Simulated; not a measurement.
# Cr2F6, PBE: a self-consistent calculation at fixed positions

Program: an electronic-structure code (development build), plane waves with its own PAW datasets. The cell matches entry 2102652 of the Crystallography Open Database, at 0.981 times its volume per atom.

## Input

Lengths are in Å, energies in eV and positions fractional. Keys for the starting density, mixing and convergence are left out.

```yaml
crystal:
  lattice:
    - [2.477448, 4.291063, 0.0]
    - [-2.477448, 4.291063, 0.0]
    - [0.0, -2.860709, 4.376988]
  atoms:
    - { symbol: Cr, position: [0.0, 0.0, 0.0] }
    - { symbol: Cr, position: [0.5, 0.5, 0.5] }
    - { symbol: F, position: [0.8653, 0.6347, 0.75] }
    - { symbol: F, position: [0.25, 0.8653, 0.75] }
    - { symbol: F, position: [0.6347, 0.25, 0.75] }
    - { symbol: F, position: [0.1347, 0.3653, 0.25] }
    - { symbol: F, position: [0.75, 0.1347, 0.25] }
    - { symbol: F, position: [0.3653, 0.75, 0.25] }
kpoints:
  mp_grid: { grid: [5, 5, 4], shift: [0.5, 0.5, 0.0] }
magnetization:
  spin_polarized: false
scf:
  occupations: { method: gaussian, width: 0.0273 }
  lower_state_search: "off"
hamiltonian:
  pseudopotentials: { kind: paw }
  xc: pbe
basis:
  ecutwfc: 420
```

## Result

- Free energy: -11606.8693 eV per cell, -1450.8587 eV per atom (its zero depends on the PAW datasets)
- Energy extrapolated to zero smearing: -11606.8636 eV per cell
- Valence electrons: 70
- k-points at the start of the run: 33
- Spin: not polarised

Electrons near each atom are the smooth valence density's integral over a sphere (radii in Å: Cr 1.40, F 0.96). The spheres may overlap, only waves up to 11 Å⁻¹ are summed, and the values aren't ionic charges.

| Atom | Electrons |
|---|---|
| Cr 1 | 14.53 |
| Cr 2 | 14.53 |
| F 3 | 6.75 |
| F 4 | 6.75 |
| F 5 | 6.75 |
| F 6 | 6.75 |
| F 7 | 6.75 |
| F 8 | 6.75 |

Long-wave Fourier components of the smooth valence density, as its integral over the cell times exp(-iG·r), in electrons:

| h k l | d, Å | Re | Im |
|---|---|---|---|
| 1 1 0 | 3.592 | 26.2 | 0.00 |
| 0 1 -1 | 3.592 | 26.2 | 0.00 |
| 1 0 -1 | 3.592 | 26.2 | 0.00 |
| 0 1 1 | 2.607 | 11.8 | 0.00 |
| 1 0 1 | 2.607 | 11.8 | 0.00 |
| 1 1 -2 | 2.607 | 11.8 | 0.00 |
| 1 2 -1 | 2.477 | 2.89 | 0.00 |
| 2 1 -1 | 2.477 | 2.89 | 0.00 |
| 1 -1 0 | 2.477 | 2.89 | 0.00 |
| 0 0 2 | 2.188 | -11.6 | 0.00 |
| 1 2 0 | 2.156 | 19.9 | 0.00 |
| 1 2 -2 | 2.156 | -19.9 | 0.00 |
| 2 1 0 | 2.156 | -19.9 | 0.00 |
| 1 -1 1 | 2.156 | 19.9 | 0.00 |

This state isn't known to be the ground state.
